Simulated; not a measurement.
# C2, BLYP: a self-consistent calculation at fixed positions

Program: an electronic-structure code (development build), plane waves with its own PAW datasets. The cell is a known structure type with other elements put in, at an estimated volume. It was generated, and needn't be a real material.

## Input

Lengths are in Å, energies in eV and positions fractional. Keys for the starting density, mixing and convergence are left out.

```yaml
crystal:
  lattice:
    - [0.0, 2.06565, 2.06565]
    - [2.06565, 0.0, 2.06565]
    - [2.06565, 2.06565, 0.0]
  atoms:
    - { symbol: C, position: [0.0, 0.0, 0.0] }
    - { symbol: C, position: [0.25, 0.25, 0.25] }
kpoints:
  mp_grid: { grid: [7, 7, 7], shift: [0.0, 0.0, 0.0] }
magnetization:
  spin_polarized: false
scf:
  occupations: { method: fermi_dirac }
  lower_state_search: "off"
hamiltonian:
  pseudopotentials: { kind: paw }
  xc: blyp
basis:
  ecutwfc: 420
```

## Result

- Free energy: -501.0304 eV per cell, -250.5152 eV per atom (its zero depends on the PAW datasets)
- Energy extrapolated to zero smearing: -501.0304 eV per cell
- Valence electrons: 8
- k-points at the start of the run: 20
- Spin: not polarised

Electrons near each atom are the smooth valence density's integral over a sphere (radii in Å: C 1.06). The spheres may overlap, only waves up to 11 Å⁻¹ are summed, and the values aren't ionic charges.

| Atom | Electrons |
|---|---|
| C 1 | 3.69 |
| C 2 | 3.69 |

Long-wave Fourier components of the smooth valence density, as its integral over the cell times exp(-iG·r), in electrons:

| h k l | d, Å | Re | Im |
|---|---|---|---|
| 0 0 1 | 2.385 | 1.67 | -1.67 |
| 0 1 0 | 2.385 | 1.67 | -1.67 |
| 1 0 0 | 2.385 | 1.67 | -1.67 |
| 1 1 1 | 2.385 | 1.67 | 1.67 |
| 0 1 -1 | 1.461 | 0.77 | 0.00 |
| 1 0 -1 | 1.461 | 0.77 | 0.00 |
| 1 1 2 | 1.461 | 0.77 | 0.00 |
| 1 2 1 | 1.461 | 0.77 | 0.00 |
| 1 -1 0 | 1.461 | 0.77 | 0.00 |
| 2 1 1 | 1.461 | 0.77 | 0.00 |
| 0 1 2 | 1.246 | 0.10 | 0.10 |
| 0 2 1 | 1.246 | 0.10 | 0.10 |
| 1 0 2 | 1.246 | 0.10 | 0.10 |
| 1 1 -1 | 1.246 | 0.10 | -0.10 |

This state isn't known to be the ground state.
